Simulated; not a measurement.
# O6NiMoSr2, a composed functional: a self-consistent calculation at fixed positions

Program: an electronic-structure code (development build), plane waves with its own PAW datasets. The cell is strained, with displaced atoms. It was generated, and needn't be a real material.

## Input

Lengths are in Å, energies in eV and positions fractional. Keys for the starting density, mixing and convergence are left out.

```yaml
crystal:
  lattice:
    - [0.027504, 5.464254, 0.040562]
    - [5.564657, 0.027504, -0.020191]
    - [2.810444, 2.717023, -3.935433]
  atoms:
    - { symbol: O, position: [0.254609, 0.254407, 0.496912] }
    - { symbol: O, position: [0.753054, 0.744346, 0.530367] }
    - { symbol: Ni, position: [0.514175, 0.492218, 0.01564] }
    - { symbol: Mo, position: [0.002545, 0.989194, 0.013163] }
    - { symbol: Sr, position: [0.762063, 0.215049, 0.512449] }
    - { symbol: Sr, position: [0.2219, 0.713021, 0.519706] }
    - { symbol: O, position: [0.201627, 0.249006, 0.019388] }
    - { symbol: O, position: [0.313868, 0.785388, 0.989916] }
    - { symbol: O, position: [0.799363, 0.729564, 0.972566] }
    - { symbol: O, position: [0.74544, 0.218025, 0.990826] }
kpoints:
  mp_grid: { grid: [4, 4, 5], shift: [0.5, 0.0, 0.5] }
magnetization:
  spin_polarized: false
scf:
  occupations: { method: fermi_dirac }
  lower_state_search: "off"
hamiltonian:
  pseudopotentials: { kind: paw }
  xc: { exchange: r2scan, correlation: pbe }
basis:
  ecutwfc: 500
```

## Result

- Free energy: -21340.5100 eV per cell, -2134.0510 eV per atom (its zero depends on the PAW datasets)
- Energy extrapolated to zero smearing: -21340.4316 eV per cell
- Valence electrons: 88
- k-points at the start of the run: 40
- Spin: not polarised

Electrons near each atom are the smooth valence density's integral over a sphere (radii in Å: O 0.95, Ni 1.38, Mo 1.40, Sr 1.40). The spheres may overlap, only waves up to 11 Å⁻¹ are summed, and the values aren't ionic charges.

| Atom | Electrons |
|---|---|
| O 1 | 5.75 |
| O 2 | 5.75 |
| Ni 3 | 18.38 |
| Mo 4 | 13.41 |
| Sr 5 | 8.08 |
| Sr 6 | 8.09 |
| O 7 | 5.80 |
| O 8 | 5.75 |
| O 9 | 5.77 |
| O 10 | 5.79 |

Long-wave Fourier components of the smooth valence density, as its integral over the cell times exp(-iG·r), in electrons:

| h k l | d, Å | Re | Im |
|---|---|---|---|
| 0 1 1 | 4.563 | -6.32 | 0.61 |
| 0 1 0 | 4.532 | -4.15 | -0.14 |
| 1 0 0 | 4.523 | -2.64 | 1.70 |
| 1 0 1 | 4.461 | -8.15 | 2.40 |
| 0 0 1 | 3.945 | 22.4 | 0.77 |
| 1 1 1 | 3.918 | 21.5 | -7.77 |
| 1 -1 0 | 3.879 | 21.9 | 0.12 |
| 1 -1 -1 | 2.788 | 18.7 | -0.33 |
| 1 1 0 | 2.788 | 18.7 | 0.24 |
| 0 2 1 | 2.782 | 20.3 | 0.96 |
| 1 1 2 | 2.773 | 18.7 | -3.17 |
| 1 -1 1 | 2.745 | 18.6 | -4.85 |
| 2 0 1 | 2.732 | 20.5 | -3.17 |
| 0 1 2 | 2.385 | -5.59 | 0.83 |

This state isn't known to be the ground state.
